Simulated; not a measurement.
# Pt3In, PBE with spin-orbit coupling: a self-consistent calculation at fixed positions

Program: an electronic-structure code (development build), plane waves with its own PAW datasets. The cell is a known structure type with other elements put in, at an estimated volume, with no exact symmetry. It was generated, and needn't be a real material.

## Input

Lengths are in Å, energies in eV and positions fractional. Keys for the starting density, mixing and convergence are left out.

```yaml
crystal:
  lattice:
    - [4.13221288, -0.00220073, 0.01876191]
    - [-0.00220073, 4.15286475, 0.01124055]
    - [0.01876191, 0.01124055, 4.09163798]
  atoms:
    - { symbol: Pt, position: [0.52287, 0.484729, 0.0404] }
    - { symbol: Pt, position: [0.993243, 0.494076, 0.460995] }
    - { symbol: Pt, position: [0.523758, 0.00616, 0.498178] }
    - { symbol: In, position: [0.934447, 0.948533, 0.023791] }
kpoints:
  mp_grid: { grid: [4, 4, 5], shift: [0.0, 0.5, 0.5] }
magnetization:
  noncollinear: true
  spin_orbit: true
scf:
  occupations: { method: cold, width: 0.2904 }
hamiltonian:
  pseudopotentials: { kind: paw_fr }
  xc: pbe
basis:
  ecutwfc: 420
```

## Result

- Free energy: -43272.8611 eV per cell, -10818.2153 eV per atom (its zero depends on the PAW datasets)
- Energy extrapolated to zero smearing: -43272.8674 eV per cell
- Valence electrons: 67
- k-points at the start of the run: 40
- Spin: spinor wavefunctions, with every site's spin moment under 0.01 μB

Electrons near each atom are the smooth valence density's integral over a sphere (radii in Å: Pt 1.40, In 1.40). The spheres may overlap, only waves up to 11 Å⁻¹ are summed, and the values aren't ionic charges.

| Atom | Electrons |
|---|---|
| Pt 1 | 16.99 |
| Pt 2 | 16.95 |
| Pt 3 | 16.94 |
| In 4 | 11.71 |

Long-wave Fourier components of the smooth valence density, as its integral over the cell times exp(-iG·r), in electrons:

| h k l | d, Å | Re | Im |
|---|---|---|---|
| 0 1 0 | 4.153 | -4.61 | 0.69 |
| 1 0 0 | 4.132 | -4.69 | 8.38 |
| 0 0 1 | 4.091 | -4.30 | -8.27 |
| 1 -1 0 | 2.931 | -3.49 | -0.74 |
| 1 1 0 | 2.928 | -4.93 | 5.60 |
| 0 1 1 | 2.922 | -3.61 | 6.17 |
| 1 0 1 | 2.921 | -2.30 | 1.55 |
| 0 1 -1 | 2.907 | -3.60 | -1.91 |
| 1 0 -1 | 2.894 | -4.16 | 3.20 |
| 1 1 1 | 2.393 | 29.1 | 2.01 |
| 1 -1 1 | 2.385 | 29.6 | -3.07 |
| 1 -1 -1 | 2.380 | 30.4 | -1.49 |
| 1 1 -1 | 2.369 | 28.0 | 3.22 |
| 0 2 0 | 2.076 | 24.2 | 4.26 |

This state isn't known to be the ground state.
